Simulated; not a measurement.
# Hg4Br4S4Cu4, PBE: a self-consistent calculation at fixed positions

Program: an electronic-structure code (development build), plane waves with its own PAW datasets. The cell matches entry 1535021 of the Crystallography Open Database, at 0.995 times its volume per atom.

## Input

Lengths are in Å, energies in eV and positions fractional. Keys for the starting density, mixing and convergence are left out.

```yaml
crystal:
  lattice:
    - [9.992966, 0.0, 0.0]
    - [0.0, 9.169104, 0.0]
    - [0.0, 0.0, 4.131388]
  atoms:
    - { symbol: Hg, position: [0.25, 0.22347, 0.5] }
    - { symbol: Hg, position: [0.75, 0.77653, 0.5] }
    - { symbol: Br, position: [0.25, 0.9779, 0.0] }
    - { symbol: Br, position: [0.75, 0.0221, 0.0] }
    - { symbol: Hg, position: [0.5, 0.5, 0.5] }
    - { symbol: Hg, position: [0.0, 0.5, 0.5] }
    - { symbol: S, position: [0.4852, 0.2428, 0.5] }
    - { symbol: S, position: [0.5148, 0.7572, 0.5] }
    - { symbol: S, position: [0.9852, 0.7572, 0.5] }
    - { symbol: S, position: [0.0148, 0.2428, 0.5] }
    - { symbol: Br, position: [0.25, 0.5371, 0.0] }
    - { symbol: Br, position: [0.75, 0.4629, 0.0] }
    - { symbol: Cu, position: [0.5758, 0.2064, 0.0] }
    - { symbol: Cu, position: [0.4242, 0.7936, 0.0] }
    - { symbol: Cu, position: [0.0758, 0.7936, 0.0] }
    - { symbol: Cu, position: [0.9242, 0.2064, 0.0] }
kpoints:
  mp_grid: { grid: [2, 2, 4], shift: [0.5, 0.5, 0.0] }
magnetization:
  spin_polarized: false
scf:
  occupations: { method: fermi_dirac }
  lower_state_search: "off"
hamiltonian:
  pseudopotentials: { kind: paw }
  xc: pbe
basis:
  ecutwfc: 420
```

## Result

- Free energy: -96499.7503 eV per cell, -6031.2344 eV per atom (its zero depends on the PAW datasets)
- Energy extrapolated to zero smearing: -96499.7498 eV per cell
- Valence electrons: 208
- k-points at the start of the run: 3
- Spin: not polarised

Electrons near each atom are the smooth valence density's integral over a sphere (radii in Å: Hg 1.40, Br 1.40, S 1.32, Cu 1.40). The spheres may overlap, only waves up to 11 Å⁻¹ are summed, and the values aren't ionic charges.

| Atom | Electrons |
|---|---|
| Hg 1 | 18.67 |
| Hg 2 | 18.67 |
| Br 3 | 6.15 |
| Br 4 | 6.15 |
| Hg 5 | 18.64 |
| Hg 6 | 18.64 |
| S 7 | 5.52 |
| S 8 | 5.52 |
| S 9 | 5.52 |
| S 10 | 5.52 |
| Br 11 | 6.03 |
| Br 12 | 6.03 |
| Cu 13 | 18.53 |
| Cu 14 | 18.53 |
| Cu 15 | 18.53 |
| Cu 16 | 18.53 |

Long-wave Fourier components of the smooth valence density, as the integral over the cell of the density times exp(-iG·r), in electrons:

| h k l | d, Å | Re | Im |
|---|---|---|---|
| 0 1 0 | 9.169 | -10.4 | 0.00 |
| 1 1 0 | 6.756 | -1.36 | 0.00 |
| 1 -1 0 | 6.756 | 1.36 | 0.00 |
| 2 0 0 | 4.997 | 36.4 | 0.00 |
| 0 2 0 | 4.585 | -54.1 | 0.00 |
| 2 1 0 | 4.387 | -25.6 | 0.00 |
| 2 -1 0 | 4.387 | -25.6 | 0.00 |
| 1 2 0 | 4.167 | 3.92 | 0.00 |
| 1 -2 0 | 4.167 | -3.92 | 0.00 |
| 0 0 1 | 4.131 | 6.23 | 0.00 |
| 0 1 1 | 3.767 | 40.9 | 0.00 |
| 0 1 -1 | 3.767 | 40.9 | 0.00 |
| 1 1 1 | 3.525 | 58.9 | 0.00 |
| 1 1 -1 | 3.525 | 58.9 | 0.00 |

This state isn't known to be the ground state.
